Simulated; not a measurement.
# Y4Rh4Mg2, PBE: a self-consistent calculation at fixed positions

Program: an electronic-structure code (development build), plane waves with its own PAW datasets. The cell is a known structure type with other elements put in, then strained and with its atoms displaced. It was generated, and needn't be a real material.

## Input

Lengths are in Å, energies in eV and positions fractional. Keys for the starting density, mixing and convergence are left out.

```yaml
crystal:
  lattice:
    - [7.708021, -0.139178, 0.028366]
    - [-0.139178, 7.799789, -0.097478]
    - [0.013914, -0.047814, 3.737214]
  atoms:
    - { symbol: "Y", position: [0.159399, 0.682856, 0.451556] }
    - { symbol: "Y", position: [0.337056, 0.160989, 0.534511] }
    - { symbol: "Y", position: [0.846544, 0.276985, 0.501166] }
    - { symbol: "Y", position: [0.683958, 0.786968, 0.495008] }
    - { symbol: Rh, position: [0.373855, 0.923723, 0.027017] }
    - { symbol: Rh, position: [0.12156, 0.40756, 0.928943] }
    - { symbol: Rh, position: [0.588518, 0.125348, 0.942017] }
    - { symbol: Rh, position: [0.856648, 0.618811, 0.015906] }
    - { symbol: Mg, position: [0.017205, 0.961165, 0.965336] }
    - { symbol: Mg, position: [0.480677, 0.526448, 0.042259] }
kpoints:
  mp_grid: { grid: [3, 3, 5], shift: [0.0, 0.0, 0.5] }
magnetization:
  spin_polarized: false
scf:
  occupations: { method: fermi_dirac }
  lower_state_search: "off"
hamiltonian:
  pseudopotentials: { kind: paw }
  xc: pbe
basis:
  ecutwfc: 420
```

## Result

- Free energy: -44857.7265 eV per cell, -4485.7726 eV per atom (its zero depends on the PAW datasets)
- Energy extrapolated to zero smearing: -44857.6275 eV per cell
- Valence electrons: 132
- k-points at the start of the run: 23
- Spin: not polarised

Electrons near each atom are the smooth valence density's integral over a sphere (radii in Å: Y 1.40, Rh 1.40, Mg 1.40). The spheres may overlap, only waves up to 11 Å⁻¹ are summed, and the values aren't ionic charges.

| Atom | Electrons |
|---|---|
| Y 1 | 8.95 |
| Y 2 | 9.14 |
| Y 3 | 8.84 |
| Y 4 | 8.98 |
| Rh 5 | 16.53 |
| Rh 6 | 16.24 |
| Rh 7 | 16.51 |
| Rh 8 | 16.33 |
| Mg 9 | 8.99 |
| Mg 10 | 8.91 |

Long-wave Fourier components of the smooth valence density, as its integral over the cell times exp(-iG·r), in electrons:

| h k l | d, Å | Re | Im |
|---|---|---|---|
| 0 1 0 | 7.794 | 1.97 | 2.46 |
| 1 0 0 | 7.704 | -1.48 | -3.23 |
| 1 -1 0 | 5.580 | -19.5 | -9.07 |
| 1 1 0 | 5.384 | -25.3 | 1.05 |
| 0 2 0 | 3.897 | 7.88 | -8.09 |
| 2 0 0 | 3.852 | 5.48 | 2.32 |
| 0 0 1 | 3.736 | 37.4 | 5.51 |
| 1 -2 0 | 3.529 | -21.0 | -23.8 |
| 2 -1 0 | 3.503 | 12.0 | 9.36 |
| 1 2 0 | 3.429 | 14.6 | -2.88 |
| 2 1 0 | 3.405 | -3.95 | -0.59 |
| 0 1 -1 | 3.403 | -11.1 | -0.17 |
| 1 0 1 | 3.371 | -2.94 | -0.05 |
| 1 0 -1 | 3.353 | -3.89 | -5.56 |

This state isn't known to be the ground state.
